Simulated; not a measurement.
# Ag2Cl4As8, a composed functional: a self-consistent calculation at fixed positions

Program: an electronic-structure code (development build), plane waves with its own PAW datasets. The cell is a known structure type with other elements put in, at an estimated volume. It was generated, and needn't be a real material.

## Input

Lengths are in Å, energies in eV and positions fractional. Keys for the starting density, mixing and convergence are left out.

```yaml
crystal:
  lattice:
    - [0.0, 5.432888, 5.432888]
    - [5.432888, 0.0, 5.432888]
    - [5.432888, 5.432888, 0.0]
  atoms:
    - { symbol: Ag, position: [0.125, 0.125, 0.125] }
    - { symbol: Ag, position: [0.875, 0.875, 0.875] }
    - { symbol: Cl, position: [0.5, 0.5, 0.5] }
    - { symbol: Cl, position: [0.0, 0.5, 0.5] }
    - { symbol: Cl, position: [0.5, 0.5, 0.0] }
    - { symbol: Cl, position: [0.5, 0.0, 0.5] }
    - { symbol: As, position: [0.262, 0.262, 0.262] }
    - { symbol: As, position: [0.286, 0.738, 0.738] }
    - { symbol: As, position: [0.262, 0.262, 0.714] }
    - { symbol: As, position: [0.738, 0.286, 0.738] }
    - { symbol: As, position: [0.714, 0.262, 0.262] }
    - { symbol: As, position: [0.738, 0.738, 0.738] }
    - { symbol: As, position: [0.262, 0.714, 0.262] }
    - { symbol: As, position: [0.738, 0.738, 0.286] }
kpoints:
  mp_grid: { grid: [3, 3, 3], shift: [0.0, 0.0, 0.0] }
magnetization:
  spin_polarized: false
scf:
  occupations: { method: fermi_dirac }
  lower_state_search: "off"
hamiltonian:
  pseudopotentials: { kind: paw }
  xc: { exchange: r2scan, correlation: pbe }
basis:
  ecutwfc: 500
```

## Result

- Free energy: -58436.6488 eV per cell, -4174.0463 eV per atom (its zero depends on the PAW datasets)
- Energy extrapolated to zero smearing: -58436.4938 eV per cell
- Valence electrons: 186
- k-points at the start of the run: 4
- Spin: not polarised

Electrons near each atom are the smooth valence density's integral over a sphere (radii in Å: Ag 1.40, Cl 1.28, As 1.40). The spheres may overlap, only waves up to 11 Å⁻¹ are summed, and the values aren't ionic charges.

| Atom | Electrons |
|---|---|
| Ag 1 | 18.09 |
| Ag 2 | 18.09 |
| Cl 3 | 6.24 |
| Cl 4 | 6.24 |
| Cl 5 | 6.24 |
| Cl 6 | 6.24 |
| As 7 | 13.81 |
| As 8 | 13.81 |
| As 9 | 13.81 |
| As 10 | 13.81 |
| As 11 | 13.81 |
| As 12 | 13.81 |
| As 13 | 13.81 |
| As 14 | 13.81 |

Long-wave Fourier components of the smooth valence density, as its integral over the cell times exp(-iG·r), in electrons:

| h k l | d, Å | Re | Im |
|---|---|---|---|
| 0 0 1 | 6.273 | 0.42 | 0.00 |
| 0 1 0 | 6.273 | 0.42 | 0.00 |
| 1 0 0 | 6.273 | 0.42 | 0.00 |
| 1 1 1 | 6.273 | -0.42 | 0.00 |
| 0 1 -1 | 3.842 | 31.3 | 0.00 |
| 1 0 -1 | 3.842 | 31.3 | 0.00 |
| 1 1 2 | 3.842 | -31.3 | 0.00 |
| 1 2 1 | 3.842 | -31.3 | 0.00 |
| 1 -1 0 | 3.842 | 31.3 | 0.00 |
| 2 1 1 | 3.842 | -31.3 | 0.00 |
| 1 1 -1 | 3.276 | 23.2 | 0.00 |
| 1 2 0 | 3.276 | -23.2 | 0.00 |
| 2 1 0 | 3.276 | -23.2 | 0.00 |
| 2 2 1 | 3.276 | -23.2 | 0.00 |

This state isn't known to be the ground state.
